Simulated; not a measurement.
# Pb2Au4Zr2S8, a composed functional: a self-consistent calculation at fixed positions

Program: an electronic-structure code (development build), plane waves with its own PAW datasets. The cell is a known structure type with other elements put in, at an estimated volume, with no exact symmetry. It was generated, and needn't be a real material.

## Input

Lengths are in Å, energies in eV and positions fractional. Keys for the starting density, mixing and convergence are left out.

```yaml
crystal:
  lattice:
    - [0.0240361, 7.94004212, -0.23718328]
    - [7.74969253, -3.94740843, 0.22032183]
    - [2.13415696, 0.19068435, -5.84423333]
  atoms:
    - { symbol: Pb, position: [0.615243, 0.00095, 0.747898] }
    - { symbol: Pb, position: [0.377334, 0.992952, 0.258007] }
    - { symbol: Au, position: [0.627806, 0.502073, 0.759491] }
    - { symbol: Au, position: [0.122011, 0.496412, 0.735883] }
    - { symbol: Au, position: [0.376837, 0.508689, 0.227011] }
    - { symbol: Au, position: [0.869181, 0.494999, 0.274957] }
    - { symbol: Zr, position: [0.124805, 0.998919, 0.744447] }
    - { symbol: Zr, position: [0.883544, 0.997837, 0.243243] }
    - { symbol: S, position: [0.213819, 0.195893, 0.00274] }
    - { symbol: S, position: [0.996799, 0.811937, 0.496325] }
    - { symbol: S, position: [0.803573, 0.802935, 0.014733] }
    - { symbol: S, position: [0.990515, 0.200021, 0.505026] }
    - { symbol: S, position: [0.449208, 0.217147, 0.531037] }
    - { symbol: S, position: [0.230243, 0.788838, 0.975676] }
    - { symbol: S, position: [0.5633, 0.787588, 0.465183] }
    - { symbol: S, position: [0.757839, 0.213113, 0.042371] }
kpoints:
  mp_grid: { grid: [3, 3, 3], shift: [0.5, 0.5, 0.5] }
magnetization:
  spin_polarized: false
scf:
  occupations: { method: gaussian, width: 0.0127 }
  lower_state_search: "off"
hamiltonian:
  pseudopotentials: { kind: paw }
  xc:
    exchange: { pbe: { weight: 1.0, kappa: 1.116, mu: 0.1932 } }
    correlation: lyp
basis:
  ecutwfc: 420
```

## Result

- Free energy: -91638.5033 eV per cell, -5727.4065 eV per atom (its zero depends on the PAW datasets)
- Energy extrapolated to zero smearing: -91638.5030 eV per cell
- Valence electrons: 176
- k-points at the start of the run: 14
- Spin: not polarised

Electrons near each atom are the smooth valence density's integral over a sphere (radii in Å: Pb 1.40, Au 1.40, Zr 1.40, S 1.32). The spheres may overlap, only waves up to 11 Å⁻¹ are summed, and the values aren't ionic charges.

| Atom | Electrons |
|---|---|
| Pb 1 | 11.97 |
| Pb 2 | 11.99 |
| Au 3 | 17.53 |
| Au 4 | 17.52 |
| Au 5 | 17.52 |
| Au 6 | 17.53 |
| Zr 7 | 10.19 |
| Zr 8 | 10.27 |
| S 9 | 5.40 |
| S 10 | 5.46 |
| S 11 | 5.45 |
| S 12 | 5.35 |
| S 13 | 5.35 |
| S 14 | 5.32 |
| S 15 | 5.35 |
| S 16 | 5.29 |

Long-wave Fourier components of the smooth valence density, as its integral over the cell times exp(-iG·r), in electrons:

| h k l | d, Å | Re | Im |
|---|---|---|---|
| 0 1 0 | 7.325 | -12.4 | 0.72 |
| 1 -1 0 | 7.017 | 1.53 | -0.96 |
| 1 0 0 | 6.929 | 1.35 | 0.90 |
| 0 0 1 | 5.864 | -1.35 | -0.86 |
| 0 1 1 | 5.563 | 1.78 | -0.12 |
| 1 0 1 | 5.027 | -1.33 | -1.66 |
| 1 -1 -1 | 4.750 | 1.45 | 1.52 |
| 1 -1 1 | 4.285 | 2.40 | 1.18 |
| 1 -2 0 | 4.186 | -1.71 | -3.12 |
| 1 1 0 | 4.130 | -1.85 | -2.08 |
| 1 0 -1 | 4.074 | -2.11 | -1.96 |
| 1 1 1 | 4.018 | 3.72 | -0.23 |
| 0 1 -1 | 3.980 | -1.39 | 0.95 |
| 2 -1 0 | 3.964 | 1.32 | 0.07 |

This state isn't known to be the ground state.
